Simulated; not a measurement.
# Yb4P4, PBE: a self-consistent calculation at fixed positions

Program: an electronic-structure code (development build), plane waves with its own PAW datasets. The cell is a slab in vacuum. It was generated, and needn't be a real material.

## Input

Lengths are in Å, energies in eV and positions fractional. Keys for the starting density, mixing and convergence are left out.

```yaml
crystal:
  lattice:
    - [3.926574, 0.0, 0.0]
    - [1.901138, 3.365984, 0.0]
    - [0.0, 0.0, 22.124451]
  atoms:
    - { symbol: Yb, position: [0.59098, 0.559987, 0.037671] }
    - { symbol: Yb, position: [0.937354, 0.922753, 0.17801] }
    - { symbol: Yb, position: [0.278972, 0.295707, 0.325609] }
    - { symbol: Yb, position: [0.653918, 0.61387, 0.472103] }
    - { symbol: P, position: [0.247086, 0.273157, 0.109839] }
    - { symbol: P, position: [0.607774, 0.614995, 0.252352] }
    - { symbol: P, position: [0.995073, 0.959976, 0.399485] }
    - { symbol: P, position: [0.308704, 0.328255, 0.538868] }
kpoints:
  mp_grid: { grid: [5, 5, 1], shift: [0.0, 0.0, 0.0] }
magnetization:
  spin_polarized: false
scf:
  occupations: { method: fermi_dirac }
  lower_state_search: "off"
hamiltonian:
  pseudopotentials: { kind: paw }
  xc: pbe
basis:
  ecutwfc: 420
```

## Result

- Free energy: -58209.0292 eV per cell, -7276.1286 eV per atom (its zero depends on the PAW datasets)
- Energy extrapolated to zero smearing: -58208.7711 eV per cell
- Valence electrons: 116
- k-points at the start of the run: 13
- Spin: not polarised

Electrons near each atom are the smooth valence density's integral over a sphere (radii in Å: Yb 1.40, P 1.39). The spheres may overlap, only waves up to 11 Å⁻¹ are summed, and the values aren't ionic charges.

| Atom | Electrons |
|---|---|
| Yb 1 | 22.06 |
| Yb 2 | 22.14 |
| Yb 3 | 22.09 |
| Yb 4 | 22.15 |
| P 5 | 4.71 |
| P 6 | 4.60 |
| P 7 | 4.60 |
| P 8 | 4.23 |

Long-wave Fourier components of the smooth valence density, as its integral over the cell times exp(-iG·r), in electrons:

| h k l | d, Å | Re | Im |
|---|---|---|---|
| 0 0 1 | 22.125 | -5.86 | -62.0 |
| 0 0 2 | 11.062 | 16.2 | -4.28 |
| 0 0 3 | 7.375 | -5.84 | -18.4 |
| 0 0 4 | 5.531 | 15.6 | -5.61 |
| 0 0 5 | 4.425 | -4.96 | -6.05 |
| 0 0 6 | 3.687 | 39.9 | -6.32 |
| 1 0 0 | 3.419 | -11.9 | 10.5 |
| 1 0 1 | 3.379 | -1.11 | -0.38 |
| 1 0 -1 | 3.379 | 6.98 | 12.2 |
| 0 1 0 | 3.366 | -19.8 | 7.13 |
| 1 1 0 | 3.364 | 2.67 | -9.87 |
| 0 1 1 | 3.328 | 1.96 | 2.82 |
| 0 1 -1 | 3.328 | 8.33 | 8.73 |
| 1 1 1 | 3.326 | 32.1 | 4.90 |

This state isn't known to be the ground state.
